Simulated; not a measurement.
# Ba4Ge2Ga2N2, a composed functional: a self-consistent calculation at fixed positions

Program: an electronic-structure code (development build), plane waves with its own PAW datasets. The cell is strained, with displaced atoms. It was generated, and needn't be a real material.

## Input

Lengths are in Å, energies in eV and positions fractional. Keys for the starting density, mixing and convergence are left out.

```yaml
crystal:
  lattice:
    - [7.378101, 0.03114, 0.010823]
    - [0.018085, 4.304747, 0.017696]
    - [-3.05284, 0.024105, 9.016483]
  atoms:
    - { symbol: Ba, position: [0.792388, 0.241668, 0.049878] }
    - { symbol: Ba, position: [0.201789, 0.761491, 0.962394] }
    - { symbol: Ba, position: [0.803706, 0.255134, 0.61115] }
    - { symbol: Ba, position: [0.187104, 0.74967, 0.387983] }
    - { symbol: Ge, position: [0.335648, 0.253428, 0.701949] }
    - { symbol: Ge, position: [0.653463, 0.761508, 0.294429] }
    - { symbol: Ga, position: [0.468129, 0.249179, 0.249593] }
    - { symbol: Ga, position: [0.546363, 0.737899, 0.756933] }
    - { symbol: "N", position: [0.191348, 0.239336, 0.168715] }
    - { symbol: "N", position: [0.809857, 0.746624, 0.816307] }
kpoints:
  mp_grid: { grid: [3, 4, 2], shift: [0.0, 0.5, 0.5] }
magnetization:
  spin_polarized: false
scf:
  occupations: { method: fermi_dirac }
  lower_state_search: "off"
hamiltonian:
  pseudopotentials: { kind: paw }
  xc: { exchange: r2scan, correlation: pbe }
basis:
  ecutwfc: 500
```

## Result

- Free energy: -40816.6881 eV per cell, -4081.6688 eV per atom (its zero depends on the PAW datasets)
- Energy extrapolated to zero smearing: -40816.6852 eV per cell
- Valence electrons: 104
- k-points at the start of the run: 12
- Spin: not polarised

Electrons near each atom are the smooth valence density's integral over a sphere (radii in Å: Ba 1.40, Ge 1.40, Ga 1.40, N 1.02). The spheres may overlap, only waves up to 11 Å⁻¹ are summed, and the values aren't ionic charges.

| Atom | Electrons |
|---|---|
| Ba 1 | 7.36 |
| Ba 2 | 7.39 |
| Ba 3 | 7.35 |
| Ba 4 | 7.35 |
| Ge 5 | 12.88 |
| Ge 6 | 12.96 |
| Ga 7 | 12.28 |
| Ga 8 | 12.37 |
| N 9 | 4.71 |
| N 10 | 4.77 |

Long-wave Fourier components of the smooth valence density, as its integral over the cell times exp(-iG·r), in electrons:

| h k l | d, Å | Re | Im |
|---|---|---|---|
| 0 0 1 | 9.021 | 0.71 | -0.53 |
| 1 0 0 | 6.992 | -23.8 | 0.77 |
| 1 0 -1 | 6.649 | 3.24 | -0.89 |
| 1 0 1 | 4.830 | 6.99 | 0.65 |
| 0 0 2 | 4.510 | -34.7 | -0.84 |
| 1 0 -2 | 4.501 | 34.3 | -0.87 |
| 0 1 0 | 4.304 | 0.54 | -0.05 |
| 0 1 1 | 3.897 | -2.11 | -1.83 |
| 0 1 -1 | 3.873 | 3.43 | 2.70 |
| 1 1 0 | 3.683 | -12.5 | 0.17 |
| 2 0 -1 | 3.679 | 15.4 | 1.52 |
| 1 -1 0 | 3.648 | 13.6 | -0.01 |
| 1 1 -1 | 3.620 | -3.50 | -0.39 |
| 1 -1 -1 | 3.607 | 2.74 | -2.72 |

This state isn't known to be the ground state.
